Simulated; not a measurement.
# BGeBr4Li, PBE0: a self-consistent calculation at fixed positions

Program: an electronic-structure code (development build), plane waves with its own PAW datasets. The cell is a known structure type with other elements put in, then strained and with its atoms displaced. It was generated, and needn't be a real material.

## Input

Lengths are in Å, energies in eV and positions fractional. Keys for the starting density, mixing and convergence are left out.

```yaml
crystal:
  lattice:
    - [-4.224912, 4.22545, -0.005199]
    - [0.006643, 4.226475, 4.573374]
    - [4.236055, 4.236604, -0.003217]
  atoms:
    - { symbol: B, position: [0.25288, 0.495129, 0.250217] }
    - { symbol: Ge, position: [0.743465, 0.498317, 0.749017] }
    - { symbol: Br, position: [0.62008, 0.278293, 0.102027] }
    - { symbol: Br, position: [0.098154, 0.280756, 0.621922] }
    - { symbol: Br, position: [0.862567, 0.774887, 0.856141] }
    - { symbol: Br, position: [0.363526, 0.775895, 0.36314] }
    - { symbol: Li, position: [0.014276, 0.985142, 0.013656] }
kpoints:
  mp_grid: { grid: [2, 3, 2], shift: [0, 0, 0] }
magnetization:
  spin_polarized: false
scf:
  occupations: { method: fermi_dirac }
hamiltonian:
  pseudopotentials: { kind: paw }
  xc: pbe0
basis:
  ecutwfc: 420
```

## Result

The hybrid ran on the mesh above. Its free energy and density were then corrected to a 4×4×4 mesh, by adding the change that a PBE run showed between the two meshes.

- Free energy: -15794.0793 eV per cell, -2256.2970 eV per atom (its zero depends on the PAW datasets)
- Valence electrons: 48
- k-points at the start of the run: 8
- Spin: not polarised

Electrons near each atom are the smooth valence density's integral over a sphere (radii in Å: B 1.15, Ge 1.40, Br 1.40, Li 1.40). The spheres may overlap, only waves up to 11 Å⁻¹ are summed, and the values aren't ionic charges.

| Atom | Electrons |
|---|---|
| B 1 | 2.19 |
| Ge 2 | 13.25 |
| Br 3 | 6.25 |
| Br 4 | 6.24 |
| Br 5 | 6.15 |
| Br 6 | 6.17 |
| Li 7 | 3.43 |

Long-wave Fourier components of the smooth valence density, as its integral over the cell times exp(-iG·r), in electrons:

| h k l | d, Å | Re | Im |
|---|---|---|---|
| 0 0 1 | 5.016 | 2.51 | 10.1 |
| 0 1 1 | 5.011 | 2.75 | -10.4 |
| 1 0 0 | 5.008 | 2.25 | 10.0 |
| 1 1 0 | 5.000 | 3.27 | -10.2 |
| 0 1 0 | 4.578 | -11.5 | 0.15 |
| 1 1 1 | 4.231 | 15.1 | 0.34 |
| 1 0 -1 | 4.231 | 15.3 | 0.00 |
| 1 0 1 | 3.110 | -11.3 | 11.2 |
| 1 -1 -1 | 3.108 | -7.11 | -12.3 |
| 1 1 -1 | 3.106 | -7.05 | 11.6 |
| 1 2 1 | 3.104 | -11.2 | -12.6 |
| 0 1 2 | 2.995 | 1.55 | 0.03 |
| 2 1 0 | 2.988 | 1.53 | 0.68 |
| 0 1 -1 | 2.720 | 1.45 | 8.19 |

This state isn't known to be the ground state.
